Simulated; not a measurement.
# NCH3, Hartree-Fock: a self-consistent calculation at fixed positions

Program: an electronic-structure code (development build), plane waves with its own PAW datasets. The system is an isolated atom, molecule or cluster in a periodic box.

## Input

Lengths are in Å, energies in eV and positions fractional. Keys for the starting density, mixing and convergence are left out.

```yaml
crystal:
  lattice:
    - [9.205825, 0.0, 0.0]
    - [0.0, 7.890458, 0.0]
    - [0.0, 0.0, 10.075467]
  atoms:
    - { symbol: "N", position: [0.389240306, 0.460440367, 0.529941099] }
    - { symbol: C, position: [0.491551512, 0.514378471, 0.464123968] }
    - { symbol: H, position: [0.391176939, 0.454128045, 0.644356126] }
    - { symbol: H, position: [0.610759694, 0.545871955, 0.524287777] }
    - { symbol: H, position: [0.489226343, 0.518805248, 0.355643874] }
kpoints:
  mp_grid: { grid: [1, 1, 1], shift: [0, 0, 0] }
magnetization:
  spin_polarized: false
scf:
  occupations: { method: gaussian, width: 0.0266 }
hamiltonian:
  pseudopotentials: { kind: paw }
  xc: hf
basis:
  ecutwfc: 420
```

## Result

- Free energy: -668.0349 eV per cell, -133.6070 eV per atom (its zero depends on the PAW datasets)
- Valence electrons: 12
- k-points at the start of the run: 1
- Spin: not polarised

Electrons near each atom are the smooth valence density's integral over a sphere (radii in Å: N 1.02, C 1.06, H 0.66). The spheres may overlap, only waves up to 11 Å⁻¹ are summed, and the values aren't ionic charges.

| Atom | Electrons |
|---|---|
| N 1 | 5.37 |
| C 2 | 4.69 |
| H 3 | 0.75 |
| H 4 | 0.71 |
| H 5 | 0.88 |

Long-wave Fourier components of the smooth valence density, as its integral over the cell times exp(-iG·r), in electrons:

| h k l | d, Å | Re | Im |
|---|---|---|---|
| 0 0 1 | 10.075 | -10.7 | 0.15 |
| 1 0 0 | 9.206 | -9.72 | -3.46 |
| 0 1 0 | 7.891 | -10.9 | -0.78 |
| 1 0 1 | 6.796 | 9.38 | 3.28 |
| 1 0 -1 | 6.796 | 7.86 | 2.89 |
| 0 1 1 | 6.212 | 10.2 | 0.61 |
| 0 1 -1 | 6.212 | 9.21 | 0.81 |
| 1 1 0 | 5.991 | 7.80 | 3.58 |
| 1 -1 0 | 5.991 | 9.88 | 2.66 |
| 1 1 1 | 5.149 | -7.97 | -3.66 |
| 1 1 -1 | 5.149 | -5.82 | -2.75 |
| 1 -1 1 | 5.149 | -9.11 | -2.33 |
| 1 -1 -1 | 5.149 | -8.49 | -2.40 |
| 0 0 2 | 5.038 | 7.65 | -0.38 |

This state isn't known to be the ground state.
